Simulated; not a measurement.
# Ce3Tl, PBE: a self-consistent calculation at fixed positions

Program: an electronic-structure code (development build), plane waves with its own PAW datasets. The cell is strained, with displaced atoms. It was generated, and needn't be a real material.

## Input

Lengths are in Å, energies in eV and positions fractional. Keys for the starting density, mixing and convergence are left out.

```yaml
crystal:
  lattice:
    - [4.832301, -0.105677, 0.017128]
    - [-0.105677, 4.941054, 0.055806]
    - [0.017128, 0.055806, 4.857274]
  atoms:
    - { symbol: Ce, position: [0.994819, 0.555331, 0.466631] }
    - { symbol: Ce, position: [0.485454, 0.969844, 0.512831] }
    - { symbol: Ce, position: [0.460747, 0.467985, 0.02299] }
    - { symbol: Tl, position: [0.008826, 0.034739, 0.029088] }
kpoints:
  mp_grid: { grid: [4, 4, 4], shift: [0.5, 0.5, 0.5] }
magnetization:
  spin_polarized: true
scf:
  occupations: { method: fermi_dirac }
hamiltonian:
  pseudopotentials: { kind: paw }
  xc: pbe
basis:
  ecutwfc: 420
```

## Result

- Free energy: -31171.2210 eV per cell, -7792.8052 eV per atom (its zero depends on the PAW datasets)
- Energy extrapolated to zero smearing: -31170.9696 eV per cell
- Valence electrons: 49
- k-points at the start of the run: 32
- Spin: collinear
- Total spin moment of the cell: about 2.9 μB

Electrons near each atom are the smooth valence density's integral over a sphere (radii in Å: Ce 1.40, Tl 1.40). The spheres may overlap, only waves up to 11 Å⁻¹ are summed, and the values aren't ionic charges. The spin moments are the program's own, from other spheres that don't overlap.

| Atom | Electrons | Spin moment, μB |
|---|---|---|
| Ce 1 | 9.51 | 0.80 |
| Ce 2 | 9.47 | 0.82 |
| Ce 3 | 9.48 | 0.78 |
| Tl 4 | 11.46 | -0.01 |

Long-wave Fourier components of the smooth valence density, as the integral over the cell of the density times exp(-iG·r), in electrons:

| h k l | d, Å | Re | Im |
|---|---|---|---|
| 0 1 0 | 4.937 | 2.19 | 0.53 |
| 0 0 1 | 4.856 | 1.90 | -4.07 |
| 1 0 0 | 4.829 | 2.22 | -3.04 |
| 1 -1 0 | 3.529 | 2.66 | 0.03 |
| 0 1 1 | 3.502 | 1.72 | -4.91 |
| 1 0 1 | 3.438 | 2.33 | -3.67 |
| 0 1 -1 | 3.423 | 2.05 | -6.66 |
| 1 0 -1 | 3.411 | 2.75 | 0.83 |
| 1 1 0 | 3.380 | 2.03 | 0.44 |
| 1 -1 -1 | 2.870 | 18.6 | 3.64 |
| 1 -1 1 | 2.841 | 18.0 | 1.03 |
| 1 1 1 | 2.802 | 17.4 | -1.23 |
| 1 1 -1 | 2.747 | 16.2 | 1.03 |
| 0 2 0 | 2.468 | 12.8 | -1.94 |

This state isn't known to be the ground state. An open f shell has many self-consistent states, and a run often ends in a higher one.
